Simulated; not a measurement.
# Bi4O10Ge2, PBE: a self-consistent calculation at fixed positions

Program: an electronic-structure code (development build), plane waves with its own PAW datasets. The cell is strained, with displaced atoms. It was generated, and needn't be a real material.

## Input

Lengths are in Å, energies in eV and positions fractional. Keys for the starting density, mixing and convergence are left out.

```yaml
crystal:
  lattice:
    - [0.042487, 5.475807, 0.004291]
    - [7.910598, -2.677314, 0.059879]
    - [-0.042567, -0.0042, -5.374439]
  atoms:
    - { symbol: Bi, position: [0.374428, 0.334985, 0.735091] }
    - { symbol: Bi, position: [0.637821, 0.659725, 0.276504] }
    - { symbol: Bi, position: [0.034974, 0.653353, 0.770253] }
    - { symbol: Bi, position: [0.943102, 0.324801, 0.254237] }
    - { symbol: O, position: [0.597656, 0.00029, 0.440857] }
    - { symbol: O, position: [0.422402, 0.010314, 0.964896] }
    - { symbol: O, position: [0.254589, 0.186431, 0.33573] }
    - { symbol: O, position: [0.734, 0.795462, 0.833953] }
    - { symbol: O, position: [0.057045, 0.805982, 0.338981] }
    - { symbol: O, position: [0.929194, 0.190773, 0.858809] }
    - { symbol: Ge, position: [0.691, 0.01277, 0.8024] }
    - { symbol: Ge, position: [0.312691, 0.988077, 0.284196] }
    - { symbol: O, position: [0.73791, 0.503271, 0.525212] }
    - { symbol: O, position: [0.268915, 0.489172, 0.991316] }
    - { symbol: O, position: [0.253861, 0.486802, 0.518146] }
    - { symbol: O, position: [0.751684, 0.50783, 0.03556] }
kpoints:
  mp_grid: { grid: [4, 3, 4], shift: [0.0, 0.0, 0.5] }
magnetization:
  spin_polarized: false
scf:
  occupations: { method: fermi_dirac }
  lower_state_search: "off"
hamiltonian:
  pseudopotentials: { kind: paw }
  xc: pbe
basis:
  ecutwfc: 420
```

## Result

- Free energy: -63846.1273 eV per cell, -3990.3830 eV per atom (its zero depends on the PAW datasets)
- Energy extrapolated to zero smearing: -63846.1273 eV per cell
- Valence electrons: 148
- k-points at the start of the run: 24
- Spin: not polarised

Electrons near each atom are the smooth valence density's integral over a sphere (radii in Å: Bi 1.40, O 0.95, Ge 1.40). The spheres may overlap, only waves up to 11 Å⁻¹ are summed, and the values aren't ionic charges.

| Atom | Electrons |
|---|---|
| Bi 1 | 12.97 |
| Bi 2 | 12.90 |
| Bi 3 | 12.72 |
| Bi 4 | 12.60 |
| O 5 | 5.73 |
| O 6 | 5.84 |
| O 7 | 5.69 |
| O 8 | 5.61 |
| O 9 | 5.73 |
| O 10 | 5.79 |
| Ge 11 | 14.59 |
| Ge 12 | 14.75 |
| O 13 | 5.76 |
| O 14 | 5.68 |
| O 15 | 5.74 |
| O 16 | 5.74 |

Long-wave Fourier components of the smooth valence density, as the integral over the cell of the density times exp(-iG·r), in electrons:

| h k l | d, Å | Re | Im |
|---|---|---|---|
| 0 1 0 | 7.930 | -5.37 | -1.79 |
| 0 0 1 | 5.374 | 0.18 | -0.93 |
| 1 0 0 | 5.200 | -3.52 | 3.18 |
| 1 -1 0 | 5.151 | -1.86 | -1.18 |
| 0 1 -1 | 4.482 | 1.08 | 2.64 |
| 0 1 1 | 4.417 | 3.32 | -3.72 |
| 0 2 0 | 3.965 | 17.8 | -2.62 |
| 1 1 0 | 3.833 | -27.9 | -0.02 |
| 1 -2 0 | 3.774 | -35.3 | 0.17 |
| 1 0 -1 | 3.749 | 10.4 | 7.04 |
| 1 -1 1 | 3.726 | -16.8 | 7.46 |
| 1 0 1 | 3.725 | -6.77 | 6.32 |
| 1 -1 -1 | 3.712 | 8.77 | 5.88 |
| 0 2 -1 | 3.215 | -1.19 | -3.71 |

This state isn't known to be the ground state.
